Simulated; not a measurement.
# SiF6Cs, PBE: a self-consistent calculation at fixed positions

Program: an electronic-structure code (development build), plane waves with its own PAW datasets. The cell is a known structure type with other elements put in, at an estimated volume. It was generated, and needn't be a real material.

## Input

Lengths are in Å, energies in eV and positions fractional. Keys for the starting density, mixing and convergence are left out.

```yaml
crystal:
  lattice:
    - [0.0, 4.247629, 4.247629]
    - [4.247629, 0.0, 4.247629]
    - [4.247629, 4.247629, 0.0]
  atoms:
    - { symbol: Si, position: [0.0, 0.0, 0.0] }
    - { symbol: F, position: [0.783, 0.217, 0.217] }
    - { symbol: F, position: [0.217, 0.783, 0.217] }
    - { symbol: F, position: [0.217, 0.783, 0.783] }
    - { symbol: F, position: [0.783, 0.217, 0.783] }
    - { symbol: F, position: [0.217, 0.217, 0.783] }
    - { symbol: F, position: [0.783, 0.783, 0.217] }
    - { symbol: Cs, position: [0.5, 0.5, 0.5] }
kpoints:
  mp_grid: { grid: [4, 4, 4], shift: [0.0, 0.0, 0.0] }
magnetization:
  spin_polarized: false
scf:
  occupations: { method: gaussian, width: 0.0495 }
  lower_state_search: "off"
hamiltonian:
  pseudopotentials: { kind: paw }
  xc: pbe
basis:
  ecutwfc: 420
```

## Result

- Free energy: -11158.3934 eV per cell, -1394.7992 eV per atom (its zero depends on the PAW datasets)
- Energy extrapolated to zero smearing: -11158.3844 eV per cell
- Valence electrons: 55
- k-points at the start of the run: 8
- Spin: not polarised

Electrons near each atom are the smooth valence density's integral over a sphere (radii in Å: Si 1.40, F 0.96, Cs 1.40). The spheres may overlap, only waves up to 11 Å⁻¹ are summed, and the values aren't ionic charges.

| Atom | Electrons |
|---|---|
| Si 1 | 4.92 |
| F 2 | 6.69 |
| F 3 | 6.69 |
| F 4 | 6.69 |
| F 5 | 6.69 |
| F 6 | 6.69 |
| F 7 | 6.69 |
| Cs 8 | 6.73 |

Long-wave Fourier components of the smooth valence density, as its integral over the cell times exp(-iG·r), in electrons:

| h k l | d, Å | Re | Im |
|---|---|---|---|
| 0 0 1 | 4.905 | 4.31 | 0.00 |
| 0 1 0 | 4.905 | 4.31 | 0.00 |
| 1 0 0 | 4.905 | 4.31 | 0.00 |
| 1 1 1 | 4.905 | 4.31 | 0.00 |
| 0 1 1 | 4.248 | 20.1 | 0.00 |
| 1 0 1 | 4.248 | 20.1 | 0.00 |
| 1 1 0 | 4.248 | 20.1 | 0.00 |
| 0 1 -1 | 3.003 | -5.34 | 0.00 |
| 1 0 -1 | 3.003 | -5.34 | 0.00 |
| 1 1 2 | 3.003 | -5.34 | 0.00 |
| 1 -1 0 | 3.003 | -5.34 | 0.00 |
| 1 2 1 | 3.003 | -5.34 | 0.00 |
| 2 1 1 | 3.003 | -5.34 | 0.00 |
| 0 1 2 | 2.561 | -3.29 | 0.00 |

This state isn't known to be the ground state.
